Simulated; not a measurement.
# CoNCu2Se4, PBE: a self-consistent calculation at fixed positions

Program: an electronic-structure code (development build), plane waves with its own PAW datasets. The cell is a known structure type with other elements put in, then strained and with its atoms displaced. It was generated, and needn't be a real material.

## Input

Lengths are in Å, energies in eV and positions fractional. Keys for the starting density, mixing and convergence are left out.

```yaml
crystal:
  lattice:
    - [-0.003809, 5.39758, 0.117536]
    - [5.620241, -0.003809, 0.007989]
    - [2.800388, 2.581725, -5.34773]
  atoms:
    - { symbol: Co, position: [0.972889, 0.990355, 0.985909] }
    - { symbol: "N", position: [0.471494, 0.505839, 0.012953] }
    - { symbol: Cu, position: [0.728233, 0.232852, 0.506646] }
    - { symbol: Cu, position: [0.265942, 0.775777, 0.461143] }
    - { symbol: Se, position: [0.411212, 0.408944, 0.724244] }
    - { symbol: Se, position: [0.591539, 0.13413, 0.214325] }
    - { symbol: Se, position: [0.872971, 0.895065, 0.722849] }
    - { symbol: Se, position: [0.174581, 0.605659, 0.291033] }
kpoints:
  mp_grid: { grid: [4, 4, 4], shift: [0.5, 0.0, 0.0] }
magnetization:
  spin_polarized: false
scf:
  occupations: { method: fermi_dirac }
  lower_state_search: "off"
hamiltonian:
  pseudopotentials: { kind: paw }
  xc: pbe
basis:
  ecutwfc: 420
```

## Result

- Free energy: -40631.5033 eV per cell, -5078.9379 eV per atom (its zero depends on the PAW datasets)
- Energy extrapolated to zero smearing: -40631.3686 eV per cell
- Valence electrons: 124
- k-points at the start of the run: 32
- Spin: not polarised

Electrons near each atom are the smooth valence density's integral over a sphere (radii in Å: Co 1.39, N 1.02, Cu 1.40, Se 1.40). The spheres may overlap, only waves up to 11 Å⁻¹ are summed, and the values aren't ionic charges.

| Atom | Electrons |
|---|---|
| Co 1 | 16.33 |
| N 2 | 4.39 |
| Cu 3 | 18.68 |
| Cu 4 | 19.41 |
| Se 5 | 14.94 |
| Se 6 | 15.07 |
| Se 7 | 15.13 |
| Se 8 | 15.41 |

Long-wave Fourier components of the smooth valence density, as its integral over the cell times exp(-iG·r), in electrons:

| h k l | d, Å | Re | Im |
|---|---|---|---|
| 0 0 1 | 5.407 | -19.5 | -1.97 |
| 0 1 0 | 4.993 | 12.9 | 0.13 |
| 0 1 1 | 4.981 | 12.9 | -0.99 |
| 1 0 0 | 4.912 | -0.64 | -0.42 |
| 1 0 1 | 4.746 | -1.36 | 10.5 |
| 1 -1 0 | 3.894 | -12.9 | 4.46 |
| 1 1 1 | 3.889 | -16.2 | 3.61 |
| 1 1 0 | 3.208 | 51.4 | 46.8 |
| 1 -1 -1 | 3.204 | 42.0 | -45.1 |
| 1 -1 1 | 3.117 | 41.5 | 47.1 |
| 1 1 2 | 3.109 | 44.2 | -28.6 |
| 1 0 -1 | 3.058 | 19.6 | 0.49 |
| 0 1 -1 | 3.038 | 7.36 | -3.83 |
| 0 1 2 | 3.030 | -0.31 | -3.69 |

This state isn't known to be the ground state.
